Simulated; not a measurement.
# LuSiRh3, r2SCAN: a self-consistent calculation at fixed positions

Program: an electronic-structure code (development build), plane waves with its own PAW datasets. The cell is a known structure type with other elements put in, then strained and with its atoms displaced. It was generated, and needn't be a real material.

## Input

Lengths are in Å, energies in eV and positions fractional. Keys for the starting density, mixing and convergence are left out.

```yaml
crystal:
  lattice:
    - [4.351695, -0.002632, 0.00162]
    - [-0.002632, 4.348783, 0.001668]
    - [0.00162, 0.001668, 4.347356]
  atoms:
    - { symbol: Lu, position: [0.998386, 0.014953, 0.007601] }
    - { symbol: Si, position: [0.481816, 0.508398, 0.526911] }
    - { symbol: Rh, position: [0.991639, 0.501623, 0.468884] }
    - { symbol: Rh, position: [0.5135, 0.009689, 0.468274] }
    - { symbol: Rh, position: [0.489155, 0.515646, 0.966877] }
kpoints:
  mp_grid: { grid: [4, 4, 4], shift: [0.0, 0.0, 0.0] }
magnetization:
  spin_polarized: false
scf:
  occupations: { method: fermi_dirac }
  lower_state_search: "off"
hamiltonian:
  pseudopotentials: { kind: paw }
  xc: r2scan
basis:
  ecutwfc: 500
```

## Result

- Free energy: -34630.9971 eV per cell, -6926.1994 eV per atom (its zero depends on the PAW datasets)
- Energy extrapolated to zero smearing: -34630.9882 eV per cell
- Valence electrons: 80
- k-points at the start of the run: 36
- Spin: not polarised

Electrons near each atom are the smooth valence density's integral over a sphere (radii in Å: Lu 1.40, Si 1.40, Rh 1.40). The spheres may overlap, only waves up to 11 Å⁻¹ are summed, and the values aren't ionic charges.

| Atom | Electrons |
|---|---|
| Lu 1 | 22.77 |
| Si 2 | 5.86 |
| Rh 3 | 16.57 |
| Rh 4 | 16.56 |
| Rh 5 | 16.68 |

Long-wave Fourier components of the smooth valence density, as its integral over the cell times exp(-iG·r), in electrons:

| h k l | d, Å | Re | Im |
|---|---|---|---|
| 1 0 0 | 4.352 | 4.68 | 0.89 |
| 0 1 0 | 4.349 | 4.56 | -1.16 |
| 0 0 1 | 4.347 | 4.86 | -3.09 |
| 1 -1 0 | 3.078 | 7.31 | 3.42 |
| 1 0 1 | 3.077 | 8.21 | -5.25 |
| 0 1 1 | 3.076 | 7.30 | -3.52 |
| 1 0 -1 | 3.074 | 7.22 | 1.47 |
| 1 1 0 | 3.074 | 7.61 | -0.57 |
| 0 1 -1 | 3.073 | 8.16 | 3.34 |
| 1 -1 -1 | 2.512 | 41.3 | -1.54 |
| 1 -1 1 | 2.512 | 40.7 | 8.12 |
| 1 1 1 | 2.511 | 41.2 | 2.34 |
| 1 1 -1 | 2.509 | 40.8 | -7.31 |
| 2 0 0 | 2.176 | 36.3 | 0.88 |

This state isn't known to be the ground state.
